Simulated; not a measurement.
# VRh2Sn, PBE: a self-consistent calculation at fixed positions

Program: an electronic-structure code (development build), plane waves with its own PAW datasets. The cell is strained, with displaced atoms. It was generated, and needn't be a real material.

## Input

Lengths are in Å, energies in eV and positions fractional. Keys for the starting density, mixing and convergence are left out.

```yaml
crystal:
  lattice:
    - [0.017144, 3.01343, 3.047111]
    - [3.116319, 0.028748, 3.035507]
    - [3.142994, 3.028501, 0.002074]
  atoms:
    - { symbol: V, position: [0.494853, 0.564981, 0.500322] }
    - { symbol: Rh, position: [0.286763, 0.213608, 0.198825] }
    - { symbol: Rh, position: [0.699109, 0.706841, 0.822535] }
    - { symbol: Sn, position: [0.939644, 0.966109, 0.029525] }
kpoints:
  mp_grid: { grid: [5, 5, 5], shift: [0.0, 0.5, 0.0] }
magnetization:
  spin_polarized: false
scf:
  occupations: { method: methfessel_paxton, width: 0.0586 }
  lower_state_search: "off"
hamiltonian:
  pseudopotentials: { kind: paw }
  xc: pbe
basis:
  ecutwfc: 420
```

## Result

- Free energy: -21741.6177 eV per cell, -5435.4044 eV per atom (its zero depends on the PAW datasets)
- Energy extrapolated to zero smearing: -21741.6178 eV per cell
- Valence electrons: 61
- k-points at the start of the run: 63
- Spin: not polarised

Electrons near each atom are the smooth valence density's integral over a sphere (radii in Å: V 1.40, Rh 1.40, Sn 1.40). The spheres may overlap, only waves up to 11 Å⁻¹ are summed, and the values aren't ionic charges.

| Atom | Electrons |
|---|---|
| V 1 | 12.72 |
| Rh 2 | 16.83 |
| Rh 3 | 16.71 |
| Sn 4 | 12.93 |

Long-wave Fourier components of the smooth valence density, as its integral over the cell times exp(-iG·r), in electrons:

| h k l | d, Å | Re | Im |
|---|---|---|---|
| 1 1 1 | 3.546 | -2.29 | 6.63 |
| 0 0 1 | 3.542 | 9.04 | -2.32 |
| 1 0 0 | 3.520 | -7.29 | 2.85 |
| 0 1 0 | 3.502 | 0.04 | 5.51 |
| 0 1 1 | 3.121 | -4.04 | -7.02 |
| 1 1 0 | 3.040 | -5.24 | -4.56 |
| 1 0 1 | 3.006 | -5.02 | 2.35 |
| 1 0 -1 | 2.181 | 22.9 | 4.64 |
| 1 1 2 | 2.181 | 24.7 | 1.09 |
| 1 2 1 | 2.174 | 22.4 | 5.85 |
| 1 -1 0 | 2.150 | 25.2 | 0.63 |
| 2 1 1 | 2.143 | 23.7 | 5.79 |
| 0 1 -1 | 2.133 | 23.6 | 3.98 |
| 0 1 2 | 1.879 | -8.26 | 0.39 |

This state isn't known to be the ground state.
